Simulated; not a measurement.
# La4Br8, r2SCAN: a self-consistent calculation at fixed positions

Program: an electronic-structure code (development build), plane waves with its own PAW datasets. The cell is strained, with displaced atoms. It was generated, and needn't be a real material.

## Input

Lengths are in Å, energies in eV and positions fractional. Keys for the starting density, mixing and convergence are left out.

```yaml
crystal:
  lattice:
    - [6.044609, 3.497375, -0.003679]
    - [-2.000814, 3.47303, 0.015504]
    - [1.98937, 3.527134, 13.628891]
  atoms:
    - { symbol: La, position: [0.340882, 0.317676, 0.259794] }
    - { symbol: La, position: [0.885292, 0.819039, 0.267381] }
    - { symbol: La, position: [0.164066, 0.166336, 0.750785] }
    - { symbol: La, position: [0.637291, 0.651471, 0.755466] }
    - { symbol: Br, position: [0.471034, 0.818668, 0.383524] }
    - { symbol: Br, position: [0.951142, 0.28011, 0.382305] }
    - { symbol: Br, position: [0.34972, 0.050977, 0.889555] }
    - { symbol: Br, position: [0.912188, 0.598612, 0.884643] }
    - { symbol: Br, position: [0.11787, 0.373786, 0.104281] }
    - { symbol: Br, position: [0.607996, 0.868236, 0.126354] }
    - { symbol: Br, position: [0.016704, 0.770604, 0.602796] }
    - { symbol: Br, position: [0.555009, 0.15396, 0.606054] }
kpoints:
  mp_grid: { grid: [3, 5, 2], shift: [0.5, 0.0, 0.5] }
magnetization:
  spin_polarized: false
scf:
  occupations: { method: fermi_dirac, width: 0.1184 }
  lower_state_search: "off"
hamiltonian:
  pseudopotentials: { kind: paw }
  xc: r2scan
basis:
  ecutwfc: 500
```

## Result

- Free energy: -47423.3725 eV per cell, -3951.9477 eV per atom (its zero depends on the PAW datasets)
- Energy extrapolated to zero smearing: -47423.1410 eV per cell
- Valence electrons: 100
- k-points at the start of the run: 15
- Spin: not polarised

Electrons near each atom are the smooth valence density's integral over a sphere (radii in Å: La 1.40, Br 1.40). The spheres may overlap, only waves up to 11 Å⁻¹ are summed, and the values aren't ionic charges.

| Atom | Electrons |
|---|---|
| La 1 | 8.27 |
| La 2 | 8.33 |
| La 3 | 8.28 |
| La 4 | 8.22 |
| Br 5 | 6.21 |
| Br 6 | 6.34 |
| Br 7 | 6.24 |
| Br 8 | 6.17 |
| Br 9 | 6.12 |
| Br 10 | 6.14 |
| Br 11 | 6.13 |
| Br 12 | 6.16 |

Long-wave Fourier components of the smooth valence density, as its integral over the cell times exp(-iG·r), in electrons:

| h k l | d, Å | Re | Im |
|---|---|---|---|
| 0 0 1 | 13.623 | -1.71 | -0.87 |
| 0 0 2 | 6.811 | -26.9 | 3.85 |
| 1 0 0 | 6.766 | 2.12 | -2.39 |
| 1 0 1 | 6.763 | 0.67 | -4.49 |
| 1 0 -1 | 5.539 | 0.54 | -2.31 |
| 1 0 2 | 5.533 | 2.12 | 3.12 |
| 0 0 3 | 4.541 | 1.65 | 1.15 |
| 1 0 -2 | 4.298 | -0.53 | -0.48 |
| 1 0 3 | 4.294 | 2.05 | 3.22 |
| 0 1 1 | 3.970 | -3.78 | 0.70 |
| 0 1 0 | 3.961 | 4.11 | 1.56 |
| 0 1 2 | 3.677 | -0.09 | -1.36 |
| 0 1 -1 | 3.656 | -2.27 | -0.60 |
| 2 0 1 | 3.492 | 4.99 | -3.89 |

This state isn't known to be the ground state.
